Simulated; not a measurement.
# WCu2I4, r2SCAN +U: a self-consistent calculation at fixed positions

Program: an electronic-structure code (development build), plane waves with its own PAW datasets. The cell is a slab in vacuum. It was generated, and needn't be a real material.

## Input

Lengths are in Å, energies in eV and positions fractional. Keys for the starting density, mixing and convergence are left out.

```yaml
crystal:
  lattice:
    - [7.582288, 0.0, 0.0]
    - [2.95235, -6.154408, 0.0]
    - [0.0, 0.0, 22.0291002]
  atoms:
    - { symbol: W, position: [0.214105, 0.883364, 0.48150324], spin: 1.0 }
    - { symbol: Cu, position: [0.227975, 0.422869, 0.47489826], spin: 1.0 }
    - { symbol: Cu, position: [0.489979, 0.759965, 0.61414675], spin: 1.0 }
    - { symbol: I, position: [0.130471, 0.142733, 0.57382606] }
    - { symbol: I, position: [0.24548, 0.151231, 0.38585325] }
    - { symbol: I, position: [0.926483, 0.78571, 0.44195544] }
    - { symbol: I, position: [0.447534, 0.540933, 0.50437947] }
kpoints:
  mp_grid: { grid: [3, 3, 1], shift: [0.5, 0.5, 0.0] }
magnetization:
  spin_polarized: true
scf:
  occupations: { method: gaussian, width: 0.1381 }
hamiltonian:
  pseudopotentials: { kind: paw }
  xc: r2scan
  hubbard:
    projectors: all-electron-ortho-atomic
    sites: [{ species: Cu, l: d, u_eff: 1.94 }]
efield:
  axis: 3
  dipole_correction: true
basis:
  ecutwfc: 500
```

## Result

- Free energy: -53765.6093 eV per cell, -7680.8013 eV per atom (its zero depends on the PAW datasets)
- Energy extrapolated to zero smearing: -53765.6069 eV per cell
- Valence electrons: 120
- k-points at the start of the run: 5
- Spin: collinear
- Total spin moment of the cell: about 4.0 μB

Electrons near each atom are the smooth valence density's integral over a sphere (radii in Å: W 1.40, Cu 1.40, I 1.40). The spheres may overlap, only waves up to 11 Å⁻¹ are summed, and the values aren't ionic charges. The spin moments are the program's own, from other spheres that don't overlap.

| Atom | Electrons | Spin moment, μB |
|---|---|---|
| W 1 | 12.58 | 1.58 |
| Cu 2 | 18.63 | 0.05 |
| Cu 3 | 18.00 | 0.29 |
| I 4 | 15.14 | 0.04 |
| I 5 | 15.11 | 0.05 |
| I 6 | 15.13 | 0.03 |
| I 7 | 15.48 | 0.01 |

Long-wave Fourier components of the smooth valence density, as its integral over the cell times exp(-iG·r), in electrons:

| h k l | d, Å | Re | Im |
|---|---|---|---|
| 0 0 1 | 22.029 | -107 | -1.24 |
| 0 0 2 | 11.015 | 73.2 | 3.49 |
| 0 0 3 | 7.343 | -34.3 | -7.50 |
| 1 0 0 | 6.836 | -2.58 | -54.9 |
| 1 0 1 | 6.529 | -5.47 | 36.2 |
| 1 0 -1 | 6.529 | 6.22 | 62.7 |
| 0 1 0 | 6.154 | 1.10 | 11.9 |
| 1 1 0 | 6.059 | -3.44 | -18.0 |
| 0 1 1 | 5.927 | -7.27 | -11.6 |
| 0 1 -1 | 5.927 | 12.1 | -9.80 |
| 1 1 1 | 5.842 | 18.8 | 19.7 |
| 1 1 -1 | 5.842 | -18.5 | 2.07 |
| 1 0 2 | 5.809 | 12.7 | -15.2 |
| 1 0 -2 | 5.809 | -3.74 | -56.3 |

This state isn't known to be the ground state.
